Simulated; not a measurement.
# RbNO3, a composed functional: a self-consistent calculation at fixed positions

Program: an electronic-structure code (development build), plane waves with its own PAW datasets. The cell is a crystal's, with a point defect. It was generated, and needn't be a real material.

## Input

Lengths are in Å, energies in eV and positions fractional. Keys for the starting density, mixing and convergence are left out.

```yaml
crystal:
  lattice:
    - [2.729159, 1.704625, 3.166073]
    - [-2.601464, 1.624402, 3.090935]
    - [-0.005629, -3.139971, 3.027722]
  atoms:
    - { symbol: Rb, position: [0.48187, 0.451718, 0.49798] }
    - { symbol: "N", position: [0.089109, 0.05583, 0.044638] }
    - { symbol: O, position: [0.962635, 0.914839, 0.33648] }
    - { symbol: O, position: [0.316553, 0.939246, 0.945627] }
    - { symbol: O, position: [0.894943, 0.330802, 0.913046] }
kpoints:
  mp_grid: { grid: [4, 5, 4], shift: [0.5, 0.5, 0.0] }
magnetization:
  spin_polarized: false
scf:
  occupations: { method: fermi_dirac, width: 0.0537 }
  lower_state_search: "off"
hamiltonian:
  pseudopotentials: { kind: paw }
  xc: { exchange: { rpw86: 0.23, b88: 0.77 }, correlation: pbe }
basis:
  ecutwfc: 420
```

## Result

- Free energy: -5375.8253 eV per cell, -1075.1651 eV per atom (its zero depends on the PAW datasets)
- Energy extrapolated to zero smearing: -5375.8253 eV per cell
- Valence electrons: 32
- k-points at the start of the run: 40
- Spin: not polarised

Electrons near each atom are the smooth valence density's integral over a sphere (radii in Å: Rb 1.40, N 1.02, O 0.95). The spheres may overlap, only waves up to 11 Å⁻¹ are summed, and the values aren't ionic charges.

| Atom | Electrons |
|---|---|
| Rb 1 | 7.51 |
| N 2 | 7.01 |
| O 3 | 5.81 |
| O 4 | 6.49 |
| O 5 | 5.79 |

Long-wave Fourier components of the smooth valence density, as the integral over the cell of the density times exp(-iG·r), in electrons:

| h k l | d, Å | Re | Im |
|---|---|---|---|
| 1 0 0 | 4.279 | 4.44 | -2.81 |
| 0 0 1 | 4.194 | 4.18 | -1.13 |
| 0 1 0 | 4.118 | 4.55 | -2.93 |
| 1 1 0 | 3.405 | 10.5 | -6.66 |
| 1 0 1 | 3.272 | 6.60 | -6.40 |
| 0 1 1 | 3.237 | 10.5 | -6.65 |
| 1 1 1 | 3.092 | 2.43 | -16.9 |
| 1 0 -1 | 2.779 | 4.53 | 0.15 |
| 0 1 -1 | 2.709 | 2.84 | 0.94 |
| 1 -1 0 | 2.664 | 3.07 | -3.59 |
| 1 1 -1 | 2.347 | -7.05 | -8.21 |
| 1 -1 -1 | 2.262 | -6.39 | 5.39 |
| 1 -1 1 | 2.235 | -8.12 | -6.52 |
| 2 0 0 | 2.140 | 4.55 | 5.73 |

This state isn't known to be the ground state.
